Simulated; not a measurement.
# Pt4In4Sr4, r2SCAN: a self-consistent calculation at fixed positions

Program: an electronic-structure code (development build), plane waves with its own PAW datasets. The cell is a known structure type with other elements put in, then strained and with its atoms displaced. It was generated, and needn't be a real material.

## Input

Lengths are in Å, energies in eV and positions fractional. Keys for the starting density, mixing and convergence are left out.

```yaml
crystal:
  lattice:
    - [7.319344, -0.048516, -0.047085]
    - [-0.029136, 4.532507, 0.020789]
    - [-0.054044, 0.039732, 8.557594]
  atoms:
    - { symbol: Pt, position: [0.271913, 0.254909, 0.384575] }
    - { symbol: Pt, position: [0.228689, 0.750723, 0.878716] }
    - { symbol: Pt, position: [0.762403, 0.272258, 0.124968] }
    - { symbol: Pt, position: [0.735148, 0.764144, 0.628993] }
    - { symbol: In, position: [0.146846, 0.257168, 0.06041] }
    - { symbol: In, position: [0.349911, 0.762515, 0.557967] }
    - { symbol: In, position: [0.652097, 0.253816, 0.430259] }
    - { symbol: In, position: [0.848613, 0.742067, 0.940129] }
    - { symbol: Sr, position: [0.032069, 0.253765, 0.675451] }
    - { symbol: Sr, position: [0.476504, 0.764361, 0.174329] }
    - { symbol: Sr, position: [0.526424, 0.235618, 0.81793] }
    - { symbol: Sr, position: [0.968806, 0.737192, 0.318499] }
kpoints:
  mp_grid: { grid: [3, 4, 2], shift: [0.5, 0.0, 0.0] }
magnetization:
  spin_polarized: false
scf:
  occupations: { method: fermi_dirac }
  lower_state_search: "off"
hamiltonian:
  pseudopotentials: { kind: paw }
  xc: r2scan
basis:
  ecutwfc: 500
```

## Result

- Free energy: -86825.2727 eV per cell, -7235.4394 eV per atom (its zero depends on the PAW datasets)
- Energy extrapolated to zero smearing: -86825.1877 eV per cell
- Valence electrons: 164
- k-points at the start of the run: 14
- Spin: not polarised

Electrons near each atom are the smooth valence density's integral over a sphere (radii in Å: Pt 1.40, In 1.40, Sr 1.40). The spheres may overlap, only waves up to 11 Å⁻¹ are summed, and the values aren't ionic charges.

| Atom | Electrons |
|---|---|
| Pt 1 | 17.04 |
| Pt 2 | 17.04 |
| Pt 3 | 17.07 |
| Pt 4 | 17.02 |
| In 5 | 11.54 |
| In 6 | 11.56 |
| In 7 | 11.56 |
| In 8 | 11.57 |
| Sr 9 | 8.11 |
| Sr 10 | 8.11 |
| Sr 11 | 8.10 |
| Sr 12 | 8.11 |

Long-wave Fourier components of the smooth valence density, as its integral over the cell times exp(-iG·r), in electrons:

| h k l | d, Å | Re | Im |
|---|---|---|---|
| 0 0 1 | 8.557 | 0.14 | -0.05 |
| 1 0 0 | 7.318 | -0.21 | 0.57 |
| 1 0 -1 | 5.597 | 14.3 | 0.17 |
| 1 0 1 | 5.527 | 16.6 | 2.05 |
| 0 1 0 | 4.532 | -1.00 | 0.04 |
| 0 0 2 | 4.278 | 13.0 | 0.12 |
| 0 1 1 | 4.020 | -32.1 | 4.65 |
| 0 1 -1 | 3.990 | 27.3 | -1.80 |
| 1 -1 0 | 3.876 | -2.22 | -2.21 |
| 1 1 0 | 3.831 | -3.03 | -0.17 |
| 1 0 -2 | 3.714 | -27.5 | -3.19 |
| 1 0 2 | 3.673 | 28.1 | -3.91 |
| 2 0 0 | 3.659 | -39.8 | -0.63 |
| 1 -1 -1 | 3.550 | -10.0 | -3.17 |

This state isn't known to be the ground state.
